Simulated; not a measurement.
# Pt4Sr2Cd8, PBE: a self-consistent calculation at fixed positions

Program: an electronic-structure code (development build), plane waves with its own PAW datasets. The cell matches entry 4334059 of the Crystallography Open Database, at 0.999 times its volume per atom.

## Input

Lengths are in Å, energies in eV and positions fractional. Keys for the starting density, mixing and convergence are left out.

```yaml
crystal:
  lattice:
    - [8.23278, 0.0, 0.0]
    - [0.0, 8.23278, 0.0]
    - [0.0, 0.0, 4.480492]
  atoms:
    - { symbol: Pt, position: [0.27937, 0.27937, 0.0] }
    - { symbol: Pt, position: [0.22063, 0.77937, 0.5] }
    - { symbol: Pt, position: [0.72063, 0.72063, 0.0] }
    - { symbol: Pt, position: [0.77937, 0.22063, 0.5] }
    - { symbol: Sr, position: [0.0, 0.0, 0.0] }
    - { symbol: Sr, position: [0.5, 0.5, 0.5] }
    - { symbol: Cd, position: [0.84397, 0.40724, 0.0] }
    - { symbol: Cd, position: [0.09276, 0.34397, 0.5] }
    - { symbol: Cd, position: [0.15603, 0.59276, 0.0] }
    - { symbol: Cd, position: [0.90724, 0.65603, 0.5] }
    - { symbol: Cd, position: [0.34397, 0.09276, 0.5] }
    - { symbol: Cd, position: [0.59276, 0.15603, 0.0] }
    - { symbol: Cd, position: [0.65603, 0.90724, 0.5] }
    - { symbol: Cd, position: [0.40724, 0.84397, 0.0] }
kpoints:
  mp_grid: { grid: [3, 3, 4], shift: [0.0, 0.0, 0.0] }
magnetization:
  spin_polarized: false
scf:
  occupations: { method: fermi_dirac }
  lower_state_search: "off"
hamiltonian:
  pseudopotentials: { kind: paw }
  xc: pbe
basis:
  ecutwfc: 420
```

## Result

- Free energy: -123222.6778 eV per cell, -8801.6198 eV per atom (its zero depends on the PAW datasets)
- Energy extrapolated to zero smearing: -123222.6143 eV per cell
- Valence electrons: 252
- k-points at the start of the run: 9
- Spin: not polarised

Electrons near each atom are the smooth valence density's integral over a sphere (radii in Å: Pt 1.40, Sr 1.40, Cd 1.40). The spheres may overlap, only waves up to 11 Å⁻¹ are summed, and the values aren't ionic charges.

| Atom | Electrons |
|---|---|
| Pt 1 | 16.99 |
| Pt 2 | 16.99 |
| Pt 3 | 16.99 |
| Pt 4 | 16.99 |
| Sr 5 | 8.02 |
| Sr 6 | 8.02 |
| Cd 7 | 18.85 |
| Cd 8 | 18.85 |
| Cd 9 | 18.85 |
| Cd 10 | 18.85 |
| Cd 11 | 18.85 |
| Cd 12 | 18.85 |
| Cd 13 | 18.85 |
| Cd 14 | 18.85 |

Long-wave Fourier components of the smooth valence density, as its integral over the cell times exp(-iG·r), in electrons:

| h k l | d, Å | Re | Im |
|---|---|---|---|
| 1 1 0 | 5.822 | -48.4 | 0.00 |
| 1 -1 0 | 5.822 | -48.4 | 0.00 |
| 0 2 0 | 4.116 | -37.8 | 0.00 |
| 2 0 0 | 4.116 | -37.8 | 0.00 |
| 0 1 1 | 3.935 | -15.1 | 0.00 |
| 0 1 -1 | 3.935 | -15.1 | 0.00 |
| 1 0 1 | 3.935 | -15.1 | 0.00 |
| 1 0 -1 | 3.935 | -15.1 | 0.00 |
| 1 2 0 | 3.682 | 2.82 | 0.00 |
| 1 -2 0 | 3.682 | -2.82 | 0.00 |
| 2 1 0 | 3.682 | 2.82 | 0.00 |
| 2 -1 0 | 3.682 | -2.82 | 0.00 |
| 1 1 1 | 3.551 | 6.06 | 0.00 |
| 1 1 -1 | 3.551 | 6.06 | 0.00 |

This state isn't known to be the ground state.
